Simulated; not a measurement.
# CsEuCl3, B3LYP5: a self-consistent calculation at fixed positions

Program: an electronic-structure code (development build), plane waves with its own PAW datasets. The cell is strained, with displaced atoms. It was generated, and needn't be a real material.

## Input

Lengths are in Å, energies in eV and positions fractional. Keys for the starting density, mixing and convergence are left out.

```yaml
crystal:
  lattice:
    - [5.478944, -0.011801, -0.137856]
    - [-0.011801, 5.696733, -0.020828]
    - [-0.138621, -0.020944, 5.793238]
  atoms:
    - { symbol: Cs, position: [0.017578, 0.979672, 0.001154] }
    - { symbol: Eu, position: [0.492707, 0.438158, 0.488035], spin: 7.0 }
    - { symbol: Cl, position: [0.509352, 0.458019, 0.02225] }
    - { symbol: Cl, position: [0.012185, 0.461577, 0.536204] }
    - { symbol: Cl, position: [0.487259, 0.041273, 0.459412] }
kpoints:
  mp_grid: { grid: [4, 3, 3], shift: [0, 0, 0] }
magnetization:
  spin_polarized: true
scf:
  occupations: { method: fermi_dirac }
hamiltonian:
  pseudopotentials: { kind: paw }
  xc: b3lyp5
basis:
  ecutwfc: 420
```

## Result

- Free energy: -17714.2912 eV per cell, -3542.8582 eV per atom (its zero depends on the PAW datasets)
- Energy extrapolated to zero smearing: -17714.2912 eV per cell
- Valence electrons: 47
- k-points at the start of the run: 19
- Spin: collinear
- Total spin moment of the cell: about 7.0 μB

Electrons near each atom are the smooth valence density's integral over a sphere (radii in Å: Cs 1.40, Eu 1.40, Cl 1.28). The spheres may overlap, only waves up to 11 Å⁻¹ are summed, and the values aren't ionic charges. The spin moments are the program's own, from other spheres that don't overlap.

| Atom | Electrons | Spin moment, μB |
|---|---|---|
| Cs 1 | 6.66 | 0.00 |
| Eu 2 | 15.10 | 6.63 |
| Cl 3 | 6.26 | -0.01 |
| Cl 4 | 6.28 | -0.01 |
| Cl 5 | 6.41 | -0.01 |

Long-wave Fourier components of the smooth valence density, as its integral over the cell times exp(-iG·r), in electrons:

| h k l | d, Å | Re | Im |
|---|---|---|---|
| 0 0 1 | 5.788 | -13.4 | -2.11 |
| 0 1 0 | 5.697 | -12.5 | -9.04 |
| 1 0 0 | 5.474 | -13.5 | -1.89 |
| 1 0 -1 | 4.078 | 11.9 | -2.87 |
| 0 1 -1 | 4.075 | 11.8 | 7.13 |
| 0 1 1 | 4.045 | 10.6 | 5.48 |
| 1 -1 0 | 3.956 | 11.1 | -6.75 |
| 1 1 0 | 3.938 | 10.6 | 6.17 |
| 1 0 1 | 3.883 | 11.5 | 4.87 |
| 1 1 -1 | 3.319 | 4.91 | -2.46 |
| 1 -1 -1 | 3.313 | 5.86 | 2.77 |
| 1 -1 1 | 3.221 | 3.35 | 0.35 |
| 1 1 1 | 3.196 | 5.94 | -4.76 |
| 0 0 2 | 2.894 | 21.6 | 0.60 |

This state isn't known to be the ground state.
